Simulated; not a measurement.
# Si2Cu2Lu2Se2HoRb, PBE: a self-consistent calculation at fixed positions

Program: an electronic-structure code (development build), plane waves with its own PAW datasets. The cell is a stack of two films. It was generated, and needn't be a real material.

## Input

Lengths are in Å, energies in eV and positions fractional. Keys for the starting density, mixing and convergence are left out.

```yaml
crystal:
  lattice:
    - [4.155154, -0.042693, -0.021493]
    - [2.040601, 3.509814, 0.009307]
    - [-0.082476, 0.088859, 16.156404]
  atoms:
    - { symbol: Si, position: [0.31587, 0.269963, 0.37969] }
    - { symbol: Si, position: [0.659722, 0.596354, 0.158145] }
    - { symbol: Cu, position: [0.330352, 0.249502, 0.166184] }
    - { symbol: Cu, position: [0.635996, 0.601991, 0.381002] }
    - { symbol: Lu, position: [0.994239, 0.918094, 0.056885] }
    - { symbol: Lu, position: [0.984715, 0.911373, 0.274842] }
    - { symbol: Se, position: [0.128306, 0.718356, 0.89676] }
    - { symbol: Se, position: [0.790814, 0.399805, 0.700304] }
    - { symbol: Ho, position: [0.476797, 0.057765, 0.798998] }
    - { symbol: Rb, position: [0.121858, 0.728047, 0.546009] }
kpoints:
  mp_grid: { grid: [5, 5, 2], shift: [0.5, 0.0, 0.0] }
magnetization:
  spin_polarized: false
scf:
  occupations: { method: fermi_dirac }
  lower_state_search: "off"
hamiltonian:
  pseudopotentials: { kind: paw }
  xc: pbe
basis:
  ecutwfc: 420
```

## Result

- Free energy: -69517.9410 eV per cell, -6951.7941 eV per atom (its zero depends on the PAW datasets)
- Energy extrapolated to zero smearing: -69517.5600 eV per cell
- Valence electrons: 158
- k-points at the start of the run: 26
- Spin: not polarised

Electrons near each atom are the smooth valence density's integral over a sphere (radii in Å: Si 1.40, Cu 1.40, Lu 1.40, Se 1.40, Ho 1.40, Rb 1.40). The spheres may overlap, only waves up to 11 Å⁻¹ are summed, and the values aren't ionic charges.

| Atom | Electrons |
|---|---|
| Si 1 | 3.45 |
| Si 2 | 3.58 |
| Cu 3 | 18.87 |
| Cu 4 | 18.74 |
| Lu 5 | 22.84 |
| Lu 6 | 22.90 |
| Se 7 | 15.14 |
| Se 8 | 15.09 |
| Ho 9 | 18.91 |
| Rb 10 | 7.48 |

Long-wave Fourier components of the smooth valence density, as its integral over the cell times exp(-iG·r), in electrons:

| h k l | d, Å | Re | Im |
|---|---|---|---|
| 0 0 1 | 16.155 | 19.8 | -21.1 |
| 0 0 2 | 8.078 | -31.0 | 7.14 |
| 0 0 3 | 5.385 | 0.39 | -16.9 |
| 0 0 4 | 4.039 | -8.43 | -14.2 |
| 1 0 0 | 3.613 | 18.5 | -2.27 |
| 1 1 0 | 3.549 | 16.5 | 18.3 |
| 1 0 -1 | 3.537 | 20.5 | -5.66 |
| 0 1 0 | 3.530 | 19.3 | 16.6 |
| 1 0 1 | 3.515 | 11.5 | -36.4 |
| 1 1 -1 | 3.468 | -7.57 | 42.1 |
| 1 1 1 | 3.464 | 12.9 | 16.4 |
| 0 1 1 | 3.457 | 35.7 | -9.86 |
| 0 1 -1 | 3.441 | 18.3 | 8.51 |
| 1 0 -2 | 3.316 | 20.5 | 7.12 |

This state isn't known to be the ground state.
